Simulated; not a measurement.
# F6SrNaNi2, PBE +U: a self-consistent calculation at fixed positions

Program: an electronic-structure code (development build), plane waves with its own PAW datasets. The cell is a crystal's, with a point defect. It was generated, and needn't be a real material.

## Input

Lengths are in Å, energies in eV and positions fractional. Keys for the starting density, mixing and convergence are left out.

```yaml
crystal:
  lattice:
    - [3.109944, -0.004199, -0.00209]
    - [1.561951, -5.182106, -0.008273]
    - [0.005111, -0.010638, -7.615279]
  atoms:
    - { symbol: F, position: [0.918825, 0.165308, 0.750751] }
    - { symbol: F, position: [0.078145, 0.857849, 0.249178] }
    - { symbol: F, position: [0.635959, 0.727534, 0.947598] }
    - { symbol: F, position: [0.381687, 0.242167, 0.446693] }
    - { symbol: F, position: [0.39071, 0.260305, 0.044972] }
    - { symbol: F, position: [0.599484, 0.768777, 0.549593] }
    - { symbol: Sr, position: [0.280641, 0.460239, 0.76106] }
    - { symbol: Na, position: [0.770132, 0.513887, 0.238498] }
    - { symbol: Ni, position: [0.015181, 0.996404, 0.003331], spin: 2.0 }
    - { symbol: Ni, position: [0.006746, 0.00573, 0.4917], spin: 2.0 }
kpoints:
  mp_grid: { grid: [6, 4, 3], shift: [0.5, 0.0, 0.0] }
magnetization:
  spin_polarized: true
scf:
  occupations: { method: gaussian, width: 0.0137 }
  lower_state_search: "off"
hamiltonian:
  pseudopotentials: { kind: paw }
  xc: pbe
  hubbard:
    projectors: all-electron-ortho-atomic
    sites: [{ species: Ni, l: d, u_eff: 5.68 }]
total_charge: 2
basis:
  ecutwfc: 420
```

## Result

- Free energy: -21577.8437 eV per cell, -2157.7844 eV per atom (its zero depends on the PAW datasets)
- Energy extrapolated to zero smearing: -21577.8432 eV per cell
- Valence electrons: 95
- k-points at the start of the run: 36
- Spin: collinear
- Total spin moment of the cell: about 3.0 μB

Electrons near each atom are the smooth valence density's integral over a sphere (radii in Å: F 0.96, Sr 1.40, Na 1.40, Ni 1.38). The spheres may overlap, only waves up to 11 Å⁻¹ are summed, and the values aren't ionic charges. The spin moments are the program's own, from other spheres that don't overlap.

| Atom | Electrons | Spin moment, μB |
|---|---|---|
| F 1 | 6.75 | -0.02 |
| F 2 | 6.61 | -0.15 |
| F 3 | 6.66 | -0.02 |
| F 4 | 6.63 | -0.09 |
| F 5 | 6.66 | -0.02 |
| F 6 | 6.63 | -0.09 |
| Sr 7 | 8.16 | 0.00 |
| Na 8 | 8.21 | 0.00 |
| Ni 9 | 17.04 | 1.66 |
| Ni 10 | 17.30 | 1.55 |

Long-wave Fourier components of the smooth valence density, as its integral over the cell times exp(-iG·r), in electrons:

| h k l | d, Å | Re | Im |
|---|---|---|---|
| 0 0 1 | 7.615 | 1.40 | -1.00 |
| 0 1 0 | 5.180 | 23.9 | -1.95 |
| 0 1 1 | 4.289 | 1.66 | -0.02 |
| 0 1 -1 | 4.277 | -7.92 | 1.36 |
| 0 0 2 | 3.808 | 23.4 | 1.37 |
| 0 1 2 | 3.072 | 32.3 | 1.33 |
| 0 1 -2 | 3.064 | 30.9 | 0.03 |
| 1 1 0 | 2.981 | 20.1 | -4.39 |
| 1 0 0 | 2.976 | 19.6 | 0.49 |
| 1 1 1 | 2.778 | -0.42 | 0.26 |
| 1 1 -1 | 2.774 | 1.75 | 0.62 |
| 1 0 1 | 2.773 | 1.76 | -2.10 |
| 1 0 -1 | 2.772 | -0.66 | 3.08 |
| 0 2 0 | 2.590 | 11.2 | 0.78 |

This state isn't known to be the ground state.
